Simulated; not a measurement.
# Pt2O2, r2SCAN: a self-consistent calculation at fixed positions

Program: an electronic-structure code (development build), plane waves with its own PAW datasets. The cell is a known structure type with other elements put in, at an estimated volume. It was generated, and needn't be a real material.

## Input

Lengths are in Å, energies in eV and positions fractional. Keys for the starting density, mixing and convergence are left out.

```yaml
crystal:
  lattice:
    - [3.289735, 0.0, 0.0]
    - [1.644868, -4.418634, 0.0]
    - [0.0, 0.0, -3.400547]
  atoms:
    - { symbol: Pt, position: [0.398, 0.204, 0.75] }
    - { symbol: Pt, position: [0.602, 0.796, 0.25] }
    - { symbol: O, position: [0.145, 0.71, 0.75] }
    - { symbol: O, position: [0.855, 0.29, 0.25] }
kpoints:
  mp_grid: { grid: [6, 4, 5], shift: [0.5, 0.5, 0.5] }
magnetization:
  spin_polarized: false
scf:
  occupations: { method: fermi_dirac, width: 0.1034 }
  lower_state_search: "off"
hamiltonian:
  pseudopotentials: { kind: paw }
  xc: r2scan
basis:
  ecutwfc: 500
```

## Result

- Free energy: -26202.8891 eV per cell, -6550.7223 eV per atom (its zero depends on the PAW datasets)
- Energy extrapolated to zero smearing: -26202.8188 eV per cell
- Valence electrons: 48
- k-points at the start of the run: 36
- Spin: not polarised

Electrons near each atom are the smooth valence density's integral over a sphere (radii in Å: Pt 1.40, O 0.95). The spheres may overlap, only waves up to 11 Å⁻¹ are summed, and the values aren't ionic charges.

| Atom | Electrons |
|---|---|
| Pt 1 | 16.87 |
| Pt 2 | 16.87 |
| O 3 | 5.48 |
| O 4 | 5.48 |

Long-wave Fourier components of the smooth valence density, as the integral over the cell of the density times exp(-iG·r), in electrons:

| h k l | d, Å | Re | Im |
|---|---|---|---|
| 0 1 0 | 4.419 | 5.50 | 0.00 |
| 1 0 0 | 3.083 | -12.3 | 0.00 |
| 1 1 0 | 3.083 | -12.3 | 0.00 |
| 0 1 1 | 2.695 | 10.8 | 0.00 |
| 0 1 -1 | 2.695 | -10.8 | 0.00 |
| 1 0 1 | 2.284 | 14.9 | 0.00 |
| 1 0 -1 | 2.284 | -14.9 | 0.00 |
| 1 1 1 | 2.284 | -14.9 | 0.00 |
| 1 1 -1 | 2.284 | 14.9 | 0.00 |
| 0 2 0 | 2.209 | -18.4 | 0.00 |
| 1 -1 0 | 2.195 | -1.05 | 0.00 |
| 1 2 0 | 2.195 | -1.05 | 0.00 |
| 0 2 1 | 1.853 | 8.63 | 0.00 |
| 0 2 -1 | 1.853 | -8.63 | 0.00 |

This state isn't known to be the ground state.
